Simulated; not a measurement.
# Ba2Te2Cd2, a composed functional: a self-consistent calculation at fixed positions

Program: an electronic-structure code (development build), plane waves with its own PAW datasets. The cell is a known structure type with other elements put in, at an estimated volume. It was generated, and needn't be a real material.

## Input

Lengths are in Å, energies in eV and positions fractional. Keys for the starting density, mixing and convergence are left out.

```yaml
crystal:
  lattice:
    - [5.050102, 0.0, 0.0]
    - [-2.525051, 4.373521, 0.0]
    - [0.0, 0.0, 10.100203]
  atoms:
    - { symbol: Ba, position: [0.0, 0.0, 0.0] }
    - { symbol: Ba, position: [0.0, 0.0, 0.5] }
    - { symbol: Te, position: [0.3333, 0.6667, 0.75] }
    - { symbol: Te, position: [0.6666, 0.3333, 0.25] }
    - { symbol: Cd, position: [0.3333, 0.6667, 0.25] }
    - { symbol: Cd, position: [0.6666, 0.3333, 0.75] }
kpoints:
  mp_grid: { grid: [4, 4, 2], shift: [0.0, 0.0, 0.0] }
magnetization:
  spin_polarized: false
scf:
  occupations: { method: fermi_dirac, width: 0.0405 }
  lower_state_search: "off"
hamiltonian:
  pseudopotentials: { kind: paw }
  xc: { exchange: { b88: 0.62, rpbe: 0.38 }, correlation: vwn5 }
basis:
  ecutwfc: 420
```

## Result

- Free energy: -42831.5516 eV per cell, -7138.5919 eV per atom (its zero depends on the PAW datasets)
- Energy extrapolated to zero smearing: -42831.5420 eV per cell
- Valence electrons: 92
- k-points at the start of the run: 14
- Spin: not polarised

Electrons near each atom are the smooth valence density's integral over a sphere (radii in Å: Ba 1.40, Te 1.40, Cd 1.40). The spheres may overlap, only waves up to 11 Å⁻¹ are summed, and the values aren't ionic charges.

| Atom | Electrons |
|---|---|
| Ba 1 | 7.36 |
| Ba 2 | 7.36 |
| Te 3 | 14.17 |
| Te 4 | 14.17 |
| Cd 5 | 18.81 |
| Cd 6 | 18.81 |

Long-wave Fourier components of the smooth valence density, as its integral over the cell times exp(-iG·r), in electrons:

| h k l | d, Å | Re | Im |
|---|---|---|---|
| 0 0 2 | 5.050 | -47.5 | 0.00 |
| 0 1 0 | 4.373 | -17.3 | 0.00 |
| 1 0 0 | 4.373 | -17.3 | -0.01 |
| 1 -1 0 | 4.373 | -17.3 | -0.01 |
| 0 1 1 | 4.013 | 7.21 | 0.00 |
| 0 1 -1 | 4.013 | -7.21 | 0.00 |
| 1 0 1 | 4.013 | -7.21 | 0.00 |
| 1 0 -1 | 4.013 | 7.21 | 0.00 |
| 1 -1 1 | 4.013 | 7.21 | 0.00 |
| 1 -1 -1 | 4.013 | -7.21 | 0.00 |
| 0 1 2 | 3.306 | 32.6 | 0.00 |
| 0 1 -2 | 3.306 | 32.6 | 0.00 |
| 1 0 2 | 3.306 | 32.6 | 0.01 |
| 1 0 -2 | 3.306 | 32.6 | 0.01 |

This state isn't known to be the ground state.
